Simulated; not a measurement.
# Rh2C2N6, r2SCAN: a self-consistent calculation at fixed positions

Program: an electronic-structure code (development build), plane waves with its own PAW datasets. The cell is a known structure type with other elements put in, at an estimated volume. It was generated, and needn't be a real material.

## Input

Lengths are in Å, energies in eV and positions fractional. Keys for the starting density, mixing and convergence are left out.

```yaml
crystal:
  lattice:
    - [4.49221044, 0.0, 0.0]
    - [-2.24610472, 3.89037525, 0.0]
    - [-2.24610472, 1.29679175, 4.35658062]
  atoms:
    - { symbol: Rh, position: [0.0, 0.0, 0.0] }
    - { symbol: Rh, position: [0.5, 0.5, 0.5] }
    - { symbol: C, position: [0.25, 0.75, 0.75] }
    - { symbol: C, position: [0.75, 0.25, 0.25] }
    - { symbol: "N", position: [0.5392, 0.75, 0.75] }
    - { symbol: "N", position: [0.25, 0.0392, 0.75] }
    - { symbol: "N", position: [0.9608, 0.4608, 0.75] }
    - { symbol: "N", position: [0.4608, 0.25, 0.25] }
    - { symbol: "N", position: [0.75, 0.9608, 0.25] }
    - { symbol: "N", position: [0.0392, 0.5392, 0.25] }
kpoints:
  mp_grid: { grid: [5, 5, 4], shift: [0.0, 0.0, 0.5] }
magnetization:
  spin_polarized: false
scf:
  occupations: { method: fermi_dirac, width: 0.0494 }
  lower_state_search: "off"
hamiltonian:
  pseudopotentials: { kind: paw }
  xc: r2scan
basis:
  ecutwfc: 500
```

## Result

- Free energy: -15637.6259 eV per cell, -1563.7626 eV per atom (its zero depends on the PAW datasets)
- Energy extrapolated to zero smearing: -15637.6184 eV per cell
- Valence electrons: 72
- k-points at the start of the run: 30
- Spin: not polarised

Electrons near each atom are the smooth valence density's integral over a sphere (radii in Å: Rh 1.40, C 1.06, N 1.02). The spheres may overlap, only waves up to 11 Å⁻¹ are summed, and the values aren't ionic charges.

| Atom | Electrons |
|---|---|
| Rh 1 | 17.56 |
| Rh 2 | 17.56 |
| C 3 | 5.74 |
| C 4 | 5.74 |
| N 5 | 5.45 |
| N 6 | 5.45 |
| N 7 | 5.45 |
| N 8 | 5.45 |
| N 9 | 5.45 |
| N 10 | 5.45 |

Long-wave Fourier components of the smooth valence density, as its integral over the cell times exp(-iG·r), in electrons:

| h k l | d, Å | Re | Im |
|---|---|---|---|
| 0 1 1 | 3.343 | 14.5 | 0.00 |
| 1 0 -1 | 3.343 | 14.5 | 0.00 |
| 1 -1 0 | 3.343 | 14.5 | 0.00 |
| 0 1 -1 | 2.502 | 24.2 | 0.00 |
| 1 0 1 | 2.502 | 24.2 | 0.00 |
| 1 -1 -2 | 2.502 | 24.2 | 0.00 |
| 1 1 0 | 2.246 | 11.7 | 0.00 |
| 2 -1 -1 | 2.246 | 11.7 | 0.00 |
| 1 -2 -1 | 2.246 | 11.7 | 0.00 |
| 0 0 2 | 2.178 | -2.25 | 0.00 |
| 2 -1 0 | 1.996 | -10.1 | 0.00 |
| 2 -1 -2 | 1.996 | 10.1 | 0.00 |
| 1 1 1 | 1.996 | 10.1 | 0.00 |
| 1 1 -1 | 1.996 | -10.1 | 0.00 |

This state isn't known to be the ground state.
